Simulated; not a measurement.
# BaDy2CoO5, a composed functional +U: a self-consistent calculation at fixed positions

Program: an electronic-structure code (development build), plane waves with its own PAW datasets. The cell is strained, with displaced atoms. It was generated, and needn't be a real material.

## Input

Lengths are in Å, energies in eV and positions fractional. Keys for the starting density, mixing and convergence are left out.

```yaml
crystal:
  lattice:
    - [0.157257, 5.958657, -0.052962]
    - [3.707374, 0.101846, -0.031012]
    - [1.979861, 3.082839, -6.081191]
  atoms:
    - { symbol: Ba, position: [0.986232, 0.993539, 0.002349] }
    - { symbol: Dy, position: [0.710497, 0.213617, 0.585142] }
    - { symbol: Dy, position: [0.29422, 0.794745, 0.406054] }
    - { symbol: Co, position: [0.509044, 0.516, 0.999946] }
    - { symbol: O, position: [0.496138, 0.996766, 0.995257] }
    - { symbol: O, position: [0.108699, 0.337974, 0.302678] }
    - { symbol: O, position: [0.588459, 0.337771, 0.30092] }
    - { symbol: O, position: [0.896679, 0.642053, 0.702913] }
    - { symbol: O, position: [0.408723, 0.642457, 0.708934] }
kpoints:
  mp_grid: { grid: [4, 5, 3], shift: [0.0, 0.5, 0.5] }
magnetization:
  spin_polarized: false
scf:
  occupations: { method: fermi_dirac }
hamiltonian:
  pseudopotentials: { kind: paw }
  xc: { exchange: b88, correlation: pbe }
  hubbard:
    projectors: all-electron-ortho-atomic
    sites:
      - { species: Co, l: d, u_eff: 3.94 }
      - { species: Dy, l: f, u_eff: 4.41 }
basis:
  ecutwfc: 420
```

## Result

- Free energy: -35218.3864 eV per cell, -3913.1540 eV per atom (its zero depends on the PAW datasets)
- Energy extrapolated to zero smearing: -35218.2474 eV per cell
- Valence electrons: 97
- k-points at the start of the run: 31
- Spin: not polarised

Electrons near each atom are the smooth valence density's integral over a sphere (radii in Å: Ba 1.40, Dy 1.40, Co 1.39, O 0.95). The spheres may overlap, only waves up to 11 Å⁻¹ are summed, and the values aren't ionic charges.

| Atom | Electrons |
|---|---|
| Ba 1 | 7.34 |
| Dy 2 | 17.92 |
| Dy 3 | 17.92 |
| Co 4 | 16.95 |
| O 5 | 5.77 |
| O 6 | 5.62 |
| O 7 | 5.61 |
| O 8 | 5.61 |
| O 9 | 5.58 |

Eigenvalues of the Hubbard occupation matrices (for one spin):

- Dy 2 4f: 0.01 0.02 0.69 0.99 1.00 1.00 1.00
- Dy 3 4f: 0.01 0.02 0.69 0.99 1.00 1.00 1.00
- Co 4 3d: 0.32 0.43 0.99 0.99 0.99

Long-wave Fourier components of the smooth valence density, as the integral over the cell of the density times exp(-iG·r), in electrons:

| h k l | d, Å | Re | Im |
|---|---|---|---|
| 0 0 1 | 6.038 | -7.57 | -0.57 |
| 1 0 1 | 5.375 | -24.7 | 1.04 |
| 1 0 0 | 5.303 | -23.3 | 1.18 |
| 0 1 1 | 3.556 | -7.51 | 1.26 |
| 0 1 0 | 3.525 | -8.27 | 0.70 |
| 1 0 2 | 3.361 | 8.33 | 1.35 |
| 1 0 -1 | 3.308 | 6.79 | 0.25 |
| 1 1 1 | 3.223 | -13.6 | -1.52 |
| 1 -1 0 | 3.071 | -13.4 | 0.34 |
| 0 0 2 | 3.019 | 16.4 | 1.52 |
| 2 0 1 | 2.976 | 27.3 | 0.00 |
| 1 1 2 | 2.870 | 30.6 | -1.77 |
| 1 1 0 | 2.817 | 31.3 | -2.40 |
| 0 1 2 | 2.747 | -6.73 | 1.26 |

This state isn't known to be the ground state. Spin polarisation was switched off, and a magnetic state may lie much lower.
